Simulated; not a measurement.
# MnBa2TeO6, a composed functional: a self-consistent calculation at fixed positions

Program: an electronic-structure code (development build), plane waves with its own PAW datasets. The cell is strained, with displaced atoms. It was generated, and needn't be a real material.

## Input

Lengths are in Å, energies in eV and positions fractional. Keys for the starting density, mixing and convergence are left out.

```yaml
crystal:
  lattice:
    - [2.948826, 1.730206, 4.784237]
    - [-2.911219, 1.653644, 4.788277]
    - [-0.047501, -3.331764, 4.767832]
  atoms:
    - { symbol: Mn, position: [0.999653, 0.99266, 0.998618] }
    - { symbol: Ba, position: [0.239874, 0.271467, 0.221207] }
    - { symbol: Ba, position: [0.749714, 0.752782, 0.746612] }
    - { symbol: Te, position: [0.499504, 0.505909, 0.50743] }
    - { symbol: O, position: [0.742037, 0.73596, 0.255175] }
    - { symbol: O, position: [0.269662, 0.724602, 0.732022] }
    - { symbol: O, position: [0.739086, 0.276156, 0.725039] }
    - { symbol: O, position: [0.736036, 0.257489, 0.284302] }
    - { symbol: O, position: [0.261062, 0.266963, 0.743261] }
    - { symbol: O, position: [0.289237, 0.703885, 0.24554] }
kpoints:
  mp_grid: { grid: [4, 4, 4], shift: [0.5, 0.5, 0.0] }
magnetization:
  spin_polarized: false
scf:
  occupations: { method: fermi_dirac }
  lower_state_search: "off"
hamiltonian:
  pseudopotentials: { kind: paw }
  xc: { exchange: b88, correlation: lyp }
basis:
  ecutwfc: 420
```

## Result

- Free energy: -26257.8480 eV per cell, -2625.7848 eV per atom (its zero depends on the PAW datasets)
- Energy extrapolated to zero smearing: -26257.6848 eV per cell
- Valence electrons: 87
- k-points at the start of the run: 32
- Spin: not polarised

Electrons near each atom are the smooth valence density's integral over a sphere (radii in Å: Mn 1.40, Ba 1.40, Te 1.40, O 0.95). The spheres may overlap, only waves up to 11 Å⁻¹ are summed, and the values aren't ionic charges.

| Atom | Electrons |
|---|---|
| Mn 1 | 14.16 |
| Ba 2 | 7.40 |
| Ba 3 | 7.39 |
| Te 4 | 15.40 |
| O 5 | 5.74 |
| O 6 | 5.80 |
| O 7 | 5.78 |
| O 8 | 5.72 |
| O 9 | 5.72 |
| O 10 | 5.72 |

Long-wave Fourier components of the smooth valence density, as the integral over the cell of the density times exp(-iG·r), in electrons:

| h k l | d, Å | Re | Im |
|---|---|---|---|
| 1 0 0 | 4.825 | -2.76 | 0.20 |
| 1 1 1 | 4.780 | -3.24 | 1.64 |
| 0 1 0 | 4.732 | -4.96 | 0.82 |
| 0 0 1 | 4.729 | -1.48 | 0.76 |
| 0 1 1 | 4.162 | 23.1 | 0.95 |
| 1 1 0 | 4.128 | 23.1 | 1.00 |
| 1 0 1 | 4.094 | 23.3 | -2.61 |
| 1 0 -1 | 2.940 | 17.0 | -1.84 |
| 2 1 1 | 2.940 | 17.0 | 0.64 |
| 1 -1 0 | 2.929 | 17.7 | 2.53 |
| 1 2 1 | 2.921 | 16.8 | 0.83 |
| 1 1 2 | 2.908 | 16.9 | -0.40 |
| 0 1 -1 | 2.875 | 16.6 | 0.69 |
| 1 -1 -1 | 2.519 | 1.89 | -0.62 |

This state isn't known to be the ground state. Spin polarisation was switched off, and a magnetic state may lie much lower.
